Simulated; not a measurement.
# Fe2, PBEsol: a self-consistent calculation at fixed positions

Program: an electronic-structure code (development build), plane waves with its own PAW datasets. The cell is a known structure type with other elements put in, at an estimated volume. It was generated, and needn't be a real material.

## Input

Lengths are in Å, energies in eV and positions fractional. Keys for the starting density, mixing and convergence are left out.

```yaml
crystal:
  lattice:
    - [2.86857509, -0.01000502, -0.0588609]
    - [-0.06263435, 2.77875878, 0.10597705]
    - [0.07933598, -0.01688472, 2.82944918]
  atoms:
    - { symbol: Fe, position: [0.986744613, 0.995152376, 0.004662622], spin: 3.91, spin_axis: [0.0, 0.0, 1.0] }
    - { symbol: Fe, position: [0.504924536, 0.512922894, 0.496954891], spin: 3.91, spin_axis: [0.41561, 0.0, 0.90954] }
kpoints:
  mp_grid: { grid: [6, 6, 6], shift: [0.5, 0.5, 0.5] }
magnetization:
  noncollinear: true
  spin_orbit: false
scf:
  occupations: { method: methfessel_paxton, width: 0.098 }
hamiltonian:
  pseudopotentials: { kind: paw }
  xc: pbesol
basis:
  ecutwfc: 420
```

## Result

The moments were held by a constraint that the input above leaves out: spin_locking {"lock_directions": true}.

- Free energy: -8897.5890 eV per cell, -4448.7945 eV per atom (its zero depends on the PAW datasets)
- Energy extrapolated to zero smearing: -8897.5889 eV per cell
- Valence electrons: 32
- k-points at the start of the run: 108
- Spin: spinor wavefunctions
- Total spin moment of the cell: about (0.9, 0.0, 4.1) μB

Electrons near each atom are the smooth valence density's integral over a sphere (radii in Å: Fe 1.40). The spheres may overlap, only waves up to 11 Å⁻¹ are summed, and the values aren't ionic charges. The spin moments are the program's own, under a smooth weight round each atom that overlaps its neighbours', so an atom can show some of a neighbour's spin and they needn't add up to the total.

| Atom | Electrons | Spin moment (x, y, z), μB |
|---|---|---|
| Fe 1 | 16.04 | 0.02, 0.00, 2.14 |
| Fe 2 | 16.04 | 0.87, 0.00, 1.95 |

Long-wave Fourier components of the smooth valence density, as its integral over the cell times exp(-iG·r), in electrons:

| h k l | d, Å | Re | Im |
|---|---|---|---|
| 1 0 0 | 2.868 | -0.03 | 1.28 |
| 0 0 1 | 2.829 | 0.00 | -0.54 |
| 0 1 0 | 2.779 | 0.03 | 1.22 |
| 1 -1 0 | 2.023 | 16.8 | 0.87 |
| 1 0 1 | 2.023 | 16.8 | 0.35 |
| 0 1 1 | 2.015 | 16.8 | -0.51 |
| 1 0 -1 | 2.006 | 16.6 | 0.52 |
| 1 1 0 | 1.969 | 16.3 | 0.01 |
| 0 1 -1 | 1.952 | 16.2 | -0.33 |
| 1 -1 -1 | 1.659 | -0.02 | 0.35 |
| 1 1 1 | 1.638 | 0.01 | 1.18 |
| 1 -1 1 | 1.633 | 0.01 | -0.31 |
| 1 1 -1 | 1.595 | -0.01 | 1.75 |
| 2 0 0 | 1.434 | 10.9 | 0.57 |
